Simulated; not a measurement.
# Cs2FeF6Na, r2SCAN: a self-consistent calculation at fixed positions

Program: an electronic-structure code (development build), plane waves with its own PAW datasets. The cell is strained, with displaced atoms. It was generated, and needn't be a real material.

## Input

Lengths are in Å, energies in eV and positions fractional. Keys for the starting density, mixing and convergence are left out.

```yaml
crystal:
  lattice:
    - [0.053947, 4.289046, 4.368807]
    - [4.421218, -0.031582, 4.454336]
    - [4.512215, 4.465572, -0.122579]
  atoms:
    - { symbol: Cs, position: [0.208124, 0.29808, 0.225953] }
    - { symbol: Cs, position: [0.75498, 0.688578, 0.79286] }
    - { symbol: Fe, position: [0.954637, 0.987521, 0.044735] }
    - { symbol: F, position: [0.790903, 0.237429, 0.20596] }
    - { symbol: F, position: [0.227216, 0.758836, 0.231218] }
    - { symbol: F, position: [0.209347, 0.8026, 0.786239] }
    - { symbol: F, position: [0.78081, 0.227254, 0.805637] }
    - { symbol: F, position: [0.231023, 0.212507, 0.818718] }
    - { symbol: F, position: [0.824571, 0.765689, 0.219359] }
    - { symbol: Na, position: [0.514388, 0.526718, 0.491268] }
kpoints:
  mp_grid: { grid: [4, 4, 4], shift: [0.5, 0.5, 0.0] }
magnetization:
  spin_polarized: false
scf:
  occupations: { method: fermi_dirac }
  lower_state_search: "off"
hamiltonian:
  pseudopotentials: { kind: paw }
  xc: r2scan
basis:
  ecutwfc: 500
```

## Result

- Free energy: -22212.3648 eV per cell, -2221.2365 eV per atom (its zero depends on the PAW datasets)
- Energy extrapolated to zero smearing: -22212.2421 eV per cell
- Valence electrons: 85
- k-points at the start of the run: 32
- Spin: not polarised

Electrons near each atom are the smooth valence density's integral over a sphere (radii in Å: Cs 1.40, Fe 1.40, F 0.96, Na 1.40). The spheres may overlap, only waves up to 11 Å⁻¹ are summed, and the values aren't ionic charges.

| Atom | Electrons |
|---|---|
| Cs 1 | 6.72 |
| Cs 2 | 6.71 |
| Fe 3 | 17.18 |
| F 4 | 6.75 |
| F 5 | 6.71 |
| F 6 | 6.70 |
| F 7 | 6.74 |
| F 8 | 6.69 |
| F 9 | 6.89 |
| Na 10 | 8.17 |

Long-wave Fourier components of the smooth valence density, as the integral over the cell of the density times exp(-iG·r), in electrons:

| h k l | d, Å | Re | Im |
|---|---|---|---|
| 0 0 1 | 5.271 | 18.4 | -5.00 |
| 0 1 0 | 5.128 | 8.22 | 1.98 |
| 1 1 1 | 5.081 | 14.3 | 1.41 |
| 1 0 0 | 4.997 | 16.3 | 3.75 |
| 1 1 0 | 4.469 | 23.4 | 0.99 |
| 0 1 1 | 4.438 | 23.7 | -3.69 |
| 1 0 1 | 4.388 | 24.1 | -2.49 |
| 0 1 -1 | 3.207 | 13.9 | -2.18 |
| 1 1 2 | 3.172 | 15.3 | -3.96 |
| 1 0 -1 | 3.160 | 14.9 | 8.14 |
| 1 2 1 | 3.138 | 14.0 | 3.69 |
| 1 -1 0 | 3.071 | 13.3 | 0.09 |
| 2 1 1 | 3.060 | 14.8 | 7.46 |
| 1 1 -1 | 2.738 | -1.96 | 7.72 |

This state isn't known to be the ground state. Spin polarisation was switched off, and a magnetic state may lie much lower.
